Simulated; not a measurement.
# Cu6S8P2, a composed functional +U: a self-consistent calculation at fixed positions

Program: an electronic-structure code (development build), plane waves with its own PAW datasets. The cell is strained, with displaced atoms. It was generated, and needn't be a real material.

## Input

Lengths are in Å, energies in eV and positions fractional. Keys for the starting density, mixing and convergence are left out.

```yaml
crystal:
  lattice:
    - [6.333236, 0.109217, 0.047896]
    - [0.125617, 7.233334, -0.020939]
    - [0.04582, -0.017416, 6.201503]
  atoms:
    - { symbol: Cu, position: [0.158944, 0.024601, 0.490123] }
    - { symbol: Cu, position: [0.836435, 0.480952, 0.969719] }
    - { symbol: S, position: [0.326611, 0.267106, 0.397666] }
    - { symbol: S, position: [0.696146, 0.238735, 0.871295] }
    - { symbol: S, position: [0.668475, 0.745532, 0.814741] }
    - { symbol: S, position: [0.333995, 0.770202, 0.36587] }
    - { symbol: P, position: [0.809856, 0.000931, 0.986069] }
    - { symbol: P, position: [0.149575, 0.516119, 0.515977] }
    - { symbol: Cu, position: [0.334539, 0.252226, 0.991271] }
    - { symbol: Cu, position: [0.653036, 0.273475, 0.461531] }
    - { symbol: Cu, position: [0.677478, 0.731161, 0.474811] }
    - { symbol: Cu, position: [0.333224, 0.766368, 0.975701] }
    - { symbol: S, position: [0.809534, 0.983538, 0.338799] }
    - { symbol: S, position: [0.161966, 0.50114, 0.865897] }
    - { symbol: S, position: [0.129137, 0.992689, 0.85024] }
    - { symbol: S, position: [0.835991, 0.481794, 0.36995] }
kpoints:
  mp_grid: { grid: [3, 3, 3], shift: [0.5, 0.0, 0.0] }
magnetization:
  spin_polarized: false
scf:
  occupations: { method: gaussian, width: 0.0132 }
  lower_state_search: "off"
hamiltonian:
  pseudopotentials: { kind: paw }
  xc:
    exchange: { pbe: { weight: 1.0, kappa: 1.07, mu: 0.1927 } }
    correlation: pbe
  hubbard: { projectors: atomic, sites: [{ species: Cu, l: d, u_eff: 4.92 }] }
basis:
  ecutwfc: 420
```

## Result

- Free energy: -48384.4303 eV per cell, -3024.0269 eV per atom (its zero depends on the PAW datasets)
- Energy extrapolated to zero smearing: -48384.4303 eV per cell
- Valence electrons: 172
- k-points at the start of the run: 14
- Spin: not polarised

Electrons near each atom are the smooth valence density's integral over a sphere (radii in Å: Cu 1.40, S 1.32, P 1.39). The spheres may overlap, only waves up to 11 Å⁻¹ are summed, and the values aren't ionic charges.

| Atom | Electrons |
|---|---|
| Cu 1 | 18.93 |
| Cu 2 | 19.00 |
| S 3 | 5.60 |
| S 4 | 5.74 |
| S 5 | 5.47 |
| S 6 | 5.34 |
| P 7 | 5.05 |
| P 8 | 4.68 |
| Cu 9 | 18.56 |
| Cu 10 | 19.10 |
| Cu 11 | 19.25 |
| Cu 12 | 18.75 |
| S 13 | 5.47 |
| S 14 | 5.57 |
| S 15 | 5.52 |
| S 16 | 5.74 |

Eigenvalues of the Hubbard occupation matrices (for one spin):

- Cu 1 3d: 0.98 0.98 0.99 0.99 0.99
- Cu 2 3d: 0.98 0.98 0.99 0.99 0.99
- Cu 9 3d: 0.98 0.99 0.99 0.99 0.99
- Cu 10 3d: 0.97 0.98 0.99 0.99 0.99
- Cu 11 3d: 0.97 0.98 0.99 0.99 0.99
- Cu 12 3d: 0.98 0.99 0.99 0.99 0.99

Long-wave Fourier components of the smooth valence density, as the integral over the cell of the density times exp(-iG·r), in electrons:

| h k l | d, Å | Re | Im |
|---|---|---|---|
| 0 1 0 | 7.230 | -2.88 | -4.30 |
| 1 0 0 | 6.330 | -11.8 | 1.87 |
| 0 0 1 | 6.201 | -1.40 | 0.96 |
| 1 1 0 | 4.846 | 0.05 | -27.9 |
| 0 1 -1 | 4.721 | -17.3 | 2.57 |
| 0 1 1 | 4.693 | -23.7 | -4.06 |
| 1 -1 0 | 4.683 | 2.42 | -26.3 |
| 1 0 1 | 4.463 | 5.68 | -18.7 |
| 1 0 -1 | 4.396 | -4.30 | -26.6 |
| 1 1 1 | 3.833 | -6.58 | 0.56 |
| 1 1 -1 | 3.805 | -13.1 | 3.89 |
| 1 -1 1 | 3.764 | -23.8 | 2.62 |
| 1 -1 -1 | 3.710 | -21.5 | 6.91 |
| 0 2 0 | 3.615 | -26.8 | 5.62 |

This state isn't known to be the ground state.
